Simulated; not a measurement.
# Y2Si2O7, r2SCAN: a self-consistent calculation at fixed positions

Program: an electronic-structure code (development build), plane waves with its own PAW datasets. The cell is strained, with displaced atoms. It was generated, and needn't be a real material.

## Input

Lengths are in Å, energies in eV and positions fractional. Keys for the starting density, mixing and convergence are left out.

```yaml
crystal:
  lattice:
    - [3.500111, 4.531422, 0.031181]
    - [3.489499, -4.523289, -0.006657]
    - [0.959081, -0.01837, -4.693414]
  atoms:
    - { symbol: "Y", position: [0.311413, 0.699768, 0.989897] }
    - { symbol: "Y", position: [0.694992, 0.302651, 0.003504] }
    - { symbol: Si, position: [0.226486, 0.222777, 0.577078] }
    - { symbol: Si, position: [0.784481, 0.778339, 0.418247] }
    - { symbol: O, position: [0.999005, 0.992378, 0.497874] }
    - { symbol: O, position: [0.375379, 0.372162, 0.285421] }
    - { symbol: O, position: [0.613696, 0.613364, 0.724567] }
    - { symbol: O, position: [0.382434, 0.076244, 0.793945] }
    - { symbol: O, position: [0.912724, 0.620887, 0.218707] }
    - { symbol: O, position: [0.623739, 0.909158, 0.206827] }
    - { symbol: O, position: [0.089439, 0.398033, 0.773296] }
kpoints:
  mp_grid: { grid: [4, 4, 4], shift: [0.0, 0.5, 0.0] }
magnetization:
  spin_polarized: false
scf:
  occupations: { method: gaussian, width: 0.0113 }
  lower_state_search: "off"
hamiltonian:
  pseudopotentials: { kind: paw }
  xc: r2scan
basis:
  ecutwfc: 500
```

## Result

- Free energy: -12997.4868 eV per cell, -1181.5897 eV per atom (its zero depends on the PAW datasets)
- Energy extrapolated to zero smearing: -12997.4868 eV per cell
- Valence electrons: 72
- k-points at the start of the run: 32
- Spin: not polarised

Electrons near each atom are the smooth valence density's integral over a sphere (radii in Å: Y 1.40, Si 1.40, O 0.95). The spheres may overlap, only waves up to 11 Å⁻¹ are summed, and the values aren't ionic charges.

| Atom | Electrons |
|---|---|
| Y 1 | 8.95 |
| Y 2 | 8.88 |
| Si 3 | 6.38 |
| Si 4 | 6.80 |
| O 5 | 5.96 |
| O 6 | 5.93 |
| O 7 | 5.87 |
| O 8 | 5.85 |
| O 9 | 5.87 |
| O 10 | 5.86 |
| O 11 | 5.82 |

Long-wave Fourier components of the smooth valence density, as the integral over the cell of the density times exp(-iG·r), in electrons:

| h k l | d, Å | Re | Im |
|---|---|---|---|
| 1 0 0 | 5.475 | -6.26 | -0.06 |
| 0 1 0 | 5.454 | -5.86 | 0.94 |
| 0 0 1 | 4.697 | 8.88 | 0.26 |
| 1 -1 0 | 4.527 | 2.43 | -0.29 |
| 0 1 1 | 3.883 | -1.80 | -0.31 |
| 1 0 1 | 3.867 | -2.17 | -0.13 |
| 1 1 0 | 3.426 | -4.34 | 0.50 |
| 1 0 -1 | 3.324 | -15.0 | 1.08 |
| 0 1 -1 | 3.305 | -11.3 | 1.09 |
| 1 -1 -1 | 3.273 | -18.0 | 1.46 |
| 1 -1 1 | 3.246 | -19.0 | -1.13 |
| 1 1 1 | 3.071 | 16.3 | 0.02 |
| 2 -1 0 | 2.766 | 4.67 | -0.17 |
| 1 -2 0 | 2.758 | 5.19 | -0.65 |

This state isn't known to be the ground state.
